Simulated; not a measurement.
# Ir4Sn2Zn10, r2SCAN: a self-consistent calculation at fixed positions

Program: an electronic-structure code (development build), plane waves with its own PAW datasets. The cell is a known structure type with other elements put in, at an estimated volume. It was generated, and needn't be a real material.

## Input

Lengths are in Å, energies in eV and positions fractional. Keys for the starting density, mixing and convergence are left out.

```yaml
crystal:
  lattice:
    - [4.24140826, 0.0, 0.0]
    - [2.12070464, -7.8070143, 0.0]
    - [0.0, 0.0, -8.51320078]
  atoms:
    - { symbol: Ir, position: [0.79365, 0.4127, 0.75] }
    - { symbol: Ir, position: [0.20635, 0.5873, 0.25] }
    - { symbol: Ir, position: [0.0, 0.0, 0.0] }
    - { symbol: Ir, position: [0.0, 0.0, 0.5] }
    - { symbol: Sn, position: [0.44323, 0.11354, 0.75] }
    - { symbol: Sn, position: [0.55677, 0.88646, 0.25] }
    - { symbol: Zn, position: [0.18519, 0.62962, 0.89132] }
    - { symbol: Zn, position: [0.81481, 0.37038, 0.39132] }
    - { symbol: Zn, position: [0.81481, 0.37038, 0.10868] }
    - { symbol: Zn, position: [0.18519, 0.62962, 0.60868] }
    - { symbol: Zn, position: [0.3441, 0.3118, 0.98482] }
    - { symbol: Zn, position: [0.6559, 0.6882, 0.48482] }
    - { symbol: Zn, position: [0.6559, 0.6882, 0.01518] }
    - { symbol: Zn, position: [0.3441, 0.3118, 0.51518] }
    - { symbol: Zn, position: [0.60207, 0.79586, 0.75] }
    - { symbol: Zn, position: [0.39793, 0.20414, 0.25] }
kpoints:
  mp_grid: { grid: [5, 3, 2], shift: [0.0, 0.5, 0.0] }
magnetization:
  spin_polarized: false
scf:
  occupations: { method: fermi_dirac }
  lower_state_search: "off"
hamiltonian:
  pseudopotentials: { kind: paw }
  xc: r2scan
basis:
  ecutwfc: 500
```

## Result

- Free energy: -93120.6833 eV per cell, -5820.0427 eV per atom (its zero depends on the PAW datasets)
- Energy extrapolated to zero smearing: -93120.5498 eV per cell
- Valence electrons: 216
- k-points at the start of the run: 16
- Spin: not polarised

Electrons near each atom are the smooth valence density's integral over a sphere (radii in Å: Ir 1.40, Sn 1.40, Zn 1.40). The spheres may overlap, only waves up to 11 Å⁻¹ are summed, and the values aren't ionic charges.

| Atom | Electrons |
|---|---|
| Ir 1 | 15.63 |
| Ir 2 | 15.63 |
| Ir 3 | 15.53 |
| Ir 4 | 15.53 |
| Sn 5 | 12.30 |
| Sn 6 | 12.30 |
| Zn 7 | 11.39 |
| Zn 8 | 11.39 |
| Zn 9 | 11.39 |
| Zn 10 | 11.39 |
| Zn 11 | 11.46 |
| Zn 12 | 11.46 |
| Zn 13 | 11.46 |
| Zn 14 | 11.46 |
| Zn 15 | 11.37 |
| Zn 16 | 11.37 |

Long-wave Fourier components of the smooth valence density, as its integral over the cell times exp(-iG·r), in electrons:

| h k l | d, Å | Re | Im |
|---|---|---|---|
| 0 1 0 | 7.807 | -17.7 | 0.00 |
| 0 1 1 | 5.754 | -5.78 | 0.00 |
| 0 1 -1 | 5.754 | 5.78 | 0.00 |
| 0 0 2 | 4.257 | 6.29 | 0.00 |
| 1 0 0 | 4.093 | -8.55 | 0.00 |
| 1 1 0 | 4.093 | -8.54 | 0.00 |
| 0 2 0 | 3.904 | -6.61 | 0.00 |
| 0 1 2 | 3.737 | 5.38 | 0.00 |
| 0 1 -2 | 3.737 | 5.38 | 0.00 |
| 1 0 1 | 3.689 | -2.80 | 0.00 |
| 1 0 -1 | 3.689 | 2.80 | 0.00 |
| 1 1 1 | 3.689 | 2.80 | 0.00 |
| 1 1 -1 | 3.689 | -2.80 | 0.00 |
| 0 2 1 | 3.548 | 8.41 | 0.00 |

This state isn't known to be the ground state.
